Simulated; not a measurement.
# Ag2Hg2Ge2S8, PBE: a self-consistent calculation at fixed positions

Program: an electronic-structure code (development build), plane waves with its own PAW datasets. The cell is a known structure type with other elements put in, then strained and with its atoms displaced. It was generated, and needn't be a real material.

## Input

Lengths are in Å, energies in eV and positions fractional. Keys for the starting density, mixing and convergence are left out.

```yaml
crystal:
  lattice:
    - [-10.49052, -0.034145, -0.318395]
    - [0.077817, -5.32318, 3.016799]
    - [0.111288, 5.451774, 3.229042]
  atoms:
    - { symbol: Ag, position: [0.005747, 0.987257, 0.000173] }
    - { symbol: Ag, position: [0.509219, 0.987355, 0.000977] }
    - { symbol: Hg, position: [0.748536, 0.592779, 0.26044] }
    - { symbol: Hg, position: [0.247286, 0.26702, 0.605048] }
    - { symbol: Ge, position: [0.756625, 0.276382, 0.706841] }
    - { symbol: Ge, position: [0.255369, 0.692896, 0.255009] }
    - { symbol: S, position: [0.4202, 0.93051, 0.47891] }
    - { symbol: S, position: [0.583361, 0.456228, 0.91381] }
    - { symbol: S, position: [0.084283, 0.926611, 0.473507] }
    - { symbol: S, position: [0.914693, 0.467838, 0.913411] }
    - { symbol: S, position: [0.750854, 0.894329, 0.699309] }
    - { symbol: S, position: [0.251288, 0.687446, 0.885894] }
    - { symbol: S, position: [0.747538, 0.180838, 0.298765] }
    - { symbol: S, position: [0.250566, 0.297715, 0.177196] }
kpoints:
  mp_grid: { grid: [2, 4, 4], shift: [0.5, 0.5, 0.5] }
magnetization:
  spin_polarized: false
scf:
  occupations: { method: fermi_dirac }
  lower_state_search: "off"
hamiltonian:
  pseudopotentials: { kind: paw }
  xc: pbe
basis:
  ecutwfc: 420
```

## Result

- Free energy: -58613.4612 eV per cell, -4186.6758 eV per atom (its zero depends on the PAW datasets)
- Energy extrapolated to zero smearing: -58613.2853 eV per cell
- Valence electrons: 154
- k-points at the start of the run: 16
- Spin: not polarised

Electrons near each atom are the smooth valence density's integral over a sphere (radii in Å: Ag 1.40, Hg 1.40, Ge 1.40, S 1.32). The spheres may overlap, only waves up to 11 Å⁻¹ are summed, and the values aren't ionic charges.

| Atom | Electrons |
|---|---|
| Ag 1 | 17.68 |
| Ag 2 | 17.68 |
| Hg 3 | 18.58 |
| Hg 4 | 18.71 |
| Ge 5 | 13.46 |
| Ge 6 | 13.26 |
| S 7 | 5.26 |
| S 8 | 5.24 |
| S 9 | 5.22 |
| S 10 | 5.44 |
| S 11 | 5.22 |
| S 12 | 5.33 |
| S 13 | 5.18 |
| S 14 | 5.23 |

Long-wave Fourier components of the smooth valence density, as its integral over the cell times exp(-iG·r), in electrons:

| h k l | d, Å | Re | Im |
|---|---|---|---|
| 1 0 0 | 10.476 | 0.04 | 0.54 |
| 0 0 1 | 5.491 | 16.4 | -4.84 |
| 0 1 -1 | 5.384 | -14.4 | 2.95 |
| 0 1 0 | 5.304 | 12.4 | -5.18 |
| 2 0 0 | 5.238 | -34.0 | -2.21 |
| 1 0 -1 | 4.978 | 0.27 | 8.45 |
| 1 -1 0 | 4.828 | -1.16 | -8.50 |
| 1 1 -1 | 4.798 | 18.1 | 1.97 |
| 1 -1 1 | 4.780 | -18.2 | 0.20 |
| 1 0 1 | 4.756 | -0.81 | 10.8 |
| 1 1 0 | 4.641 | 1.22 | -10.0 |
| 2 0 -1 | 3.900 | 42.8 | -10.6 |
| 2 -1 0 | 3.822 | 46.4 | -14.4 |
| 2 1 -1 | 3.763 | 48.9 | -1.44 |

This state isn't known to be the ground state.
